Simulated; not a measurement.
# Ba3Sn3Ag6Se12, PBE: a self-consistent calculation at fixed positions

Program: an electronic-structure code (development build), plane waves with its own PAW datasets. The cell is a slab in vacuum. It was generated, and needn't be a real material.

## Input

Lengths are in Å, energies in eV and positions fractional. Keys for the starting density, mixing and convergence are left out.

```yaml
crystal:
  lattice:
    - [6.792361, 0.0, 0.0]
    - [3.754745, -6.193962, 0.0]
    - [0.0, 0.0, 32.90384158]
  atoms:
    - { symbol: Ba, position: [0.032794, 0.115702, 0.28253896] }
    - { symbol: Ba, position: [0.593947, 0.50568, 0.46058092] }
    - { symbol: Ba, position: [0.046185, 0.93321, 0.6244169] }
    - { symbol: Sn, position: [0.879911, 0.786771, 0.35785731] }
    - { symbol: Sn, position: [0.310995, 0.223807, 0.54056391] }
    - { symbol: Sn, position: [0.788657, 0.653256, 0.71271028] }
    - { symbol: Ag, position: [0.423736, 0.457063, 0.32394219] }
    - { symbol: Ag, position: [0.880783, 0.845357, 0.50437213] }
    - { symbol: Ag, position: [0.348604, 0.296818, 0.67111773] }
    - { symbol: Ag, position: [0.284579, 0.160293, 0.39321464] }
    - { symbol: Ag, position: [0.666281, 0.655636, 0.57088934] }
    - { symbol: Ag, position: [0.168596, 0.102547, 0.7416715] }
    - { symbol: Se, position: [0.601392, 0.207339, 0.2583285] }
    - { symbol: Se, position: [0.018835, 0.604416, 0.42420227] }
    - { symbol: Se, position: [0.465348, 0.039311, 0.60721031] }
    - { symbol: Se, position: [0.477477, 0.832761, 0.36376672] }
    - { symbol: Se, position: [0.910696, 0.298223, 0.52609793] }
    - { symbol: Se, position: [0.414742, 0.697419, 0.70230524] }
    - { symbol: Se, position: [0.077844, 0.574766, 0.30046056] }
    - { symbol: Se, position: [0.507644, 0.012343, 0.4785984] }
    - { symbol: Se, position: [0.020673, 0.474729, 0.64058104] }
    - { symbol: Se, position: [0.832087, 0.170302, 0.36957456] }
    - { symbol: Se, position: [0.261841, 0.612443, 0.53757955] }
    - { symbol: Se, position: [0.729781, 0.06408, 0.72395546] }
kpoints:
  mp_grid: { grid: [3, 3, 1], shift: [0.5, 0.0, 0.0] }
magnetization:
  spin_polarized: false
scf:
  occupations: { method: fermi_dirac }
  lower_state_search: "off"
hamiltonian:
  pseudopotentials: { kind: paw }
  xc: pbe
efield:
  axis: 3
  dipole_correction: true
basis:
  ecutwfc: 420
```

## Result

- Free energy: -147102.8530 eV per cell, -6129.2855 eV per atom (its zero depends on the PAW datasets)
- Energy extrapolated to zero smearing: -147102.6909 eV per cell
- Valence electrons: 378
- k-points at the start of the run: 5
- Spin: not polarised

Electrons near each atom are the smooth valence density's integral over a sphere (radii in Å: Ba 1.40, Sn 1.40, Ag 1.40, Se 1.40). The spheres may overlap, only waves up to 11 Å⁻¹ are summed, and the values aren't ionic charges.

| Atom | Electrons |
|---|---|
| Ba 1 | 7.40 |
| Ba 2 | 7.34 |
| Ba 3 | 7.28 |
| Sn 4 | 12.41 |
| Sn 5 | 12.34 |
| Sn 6 | 12.16 |
| Ag 7 | 18.18 |
| Ag 8 | 18.14 |
| Ag 9 | 18.24 |
| Ag 10 | 18.07 |
| Ag 11 | 17.93 |
| Ag 12 | 17.77 |
| Se 13 | 14.95 |
| Se 14 | 15.01 |
| Se 15 | 15.06 |
| Se 16 | 15.18 |
| Se 17 | 15.10 |
| Se 18 | 15.01 |
| Se 19 | 15.36 |
| Se 20 | 15.15 |
| Se 21 | 15.27 |
| Se 22 | 14.94 |
| Se 23 | 15.05 |
| Se 24 | 14.80 |

Long-wave Fourier components of the smooth valence density, as its integral over the cell times exp(-iG·r), in electrons:

| h k l | d, Å | Re | Im |
|---|---|---|---|
| 0 0 1 | 32.904 | -231 | 12.0 |
| 0 0 2 | 16.452 | -14.8 | 1.68 |
| 0 0 3 | 10.968 | 78.2 | -12.8 |
| 0 0 4 | 8.226 | 16.5 | -14.4 |
| 0 0 5 | 6.581 | -59.8 | 56.4 |
| 0 1 0 | 6.194 | 5.10 | -11.3 |
| 1 1 0 | 6.098 | -56.0 | 28.1 |
| 0 1 1 | 6.087 | -3.83 | 4.66 |
| 0 1 -1 | 6.087 | 9.13 | -18.4 |
| 1 1 1 | 5.996 | 85.7 | -39.7 |
| 1 1 -1 | 5.996 | 12.9 | 11.0 |
| 1 0 0 | 5.809 | -10.5 | -10.7 |
| 0 1 2 | 5.797 | -5.80 | 34.0 |
| 0 1 -2 | 5.797 | -1.60 | 16.6 |

This state isn't known to be the ground state.
